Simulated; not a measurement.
# As2Mn2CsRb, PBEsol: a self-consistent calculation at fixed positions

Program: an electronic-structure code (development build), plane waves with its own PAW datasets. The cell is a crystal's, with a point defect. It was generated, and needn't be a real material.

## Input

Lengths are in Å, energies in eV and positions fractional. Keys for the starting density, mixing and convergence are left out.

```yaml
crystal:
  lattice:
    - [4.523903, -0.014092, 0.014668]
    - [-0.014092, 4.55229, 0.013494]
    - [0.026882, 0.02473, 8.32527]
  atoms:
    - { symbol: As, position: [0.98436, 0.478096, 0.153929] }
    - { symbol: As, position: [0.513451, 0.043058, 0.787617] }
    - { symbol: Mn, position: [0.026547, 0.984605, 0.016208] }
    - { symbol: Mn, position: [0.544796, 0.481652, 0.032901] }
    - { symbol: Cs, position: [0.011954, 0.497047, 0.658806] }
    - { symbol: Rb, position: [0.499807, 0.070485, 0.360771] }
kpoints:
  mp_grid: { grid: [4, 4, 2], shift: [0.0, 0.5, 0.0] }
magnetization:
  spin_polarized: false
scf:
  occupations: { method: gaussian, width: 0.1642 }
  lower_state_search: "off"
hamiltonian:
  pseudopotentials: { kind: paw }
  xc: pbesol
basis:
  ecutwfc: 420
```

## Result

- Free energy: -26163.0202 eV per cell, -4360.5034 eV per atom (its zero depends on the PAW datasets)
- Energy extrapolated to zero smearing: -26162.9360 eV per cell
- Valence electrons: 78
- k-points at the start of the run: 16
- Spin: not polarised

Electrons near each atom are the smooth valence density's integral over a sphere (radii in Å: As 1.40, Mn 1.40, Cs 1.40, Rb 1.40). The spheres may overlap, only waves up to 11 Å⁻¹ are summed, and the values aren't ionic charges.

| Atom | Electrons |
|---|---|
| As 1 | 14.22 |
| As 2 | 13.84 |
| Mn 3 | 14.06 |
| Mn 4 | 14.22 |
| Cs 5 | 6.72 |
| Rb 6 | 7.48 |

Long-wave Fourier components of the smooth valence density, as its integral over the cell times exp(-iG·r), in electrons:

| h k l | d, Å | Re | Im |
|---|---|---|---|
| 0 0 1 | 8.325 | 30.3 | -1.87 |
| 0 1 0 | 4.552 | -0.12 | -8.01 |
| 1 0 0 | 4.524 | -0.52 | 3.29 |
| 0 0 2 | 4.162 | 4.88 | -12.0 |
| 0 1 1 | 4.004 | -4.65 | 13.9 |
| 1 0 1 | 3.986 | 6.19 | -9.36 |
| 0 1 -1 | 3.984 | -4.23 | -14.4 |
| 1 0 -1 | 3.964 | 4.66 | 14.1 |
| 1 -1 0 | 3.219 | -8.02 | -10.2 |
| 1 1 0 | 3.199 | -6.16 | 0.75 |
| 0 1 2 | 3.081 | -2.49 | 25.8 |
| 1 0 2 | 3.073 | 7.02 | -19.2 |
| 0 1 -2 | 3.063 | -5.26 | -19.4 |
| 1 0 -2 | 3.053 | 4.62 | 19.0 |

This state isn't known to be the ground state.
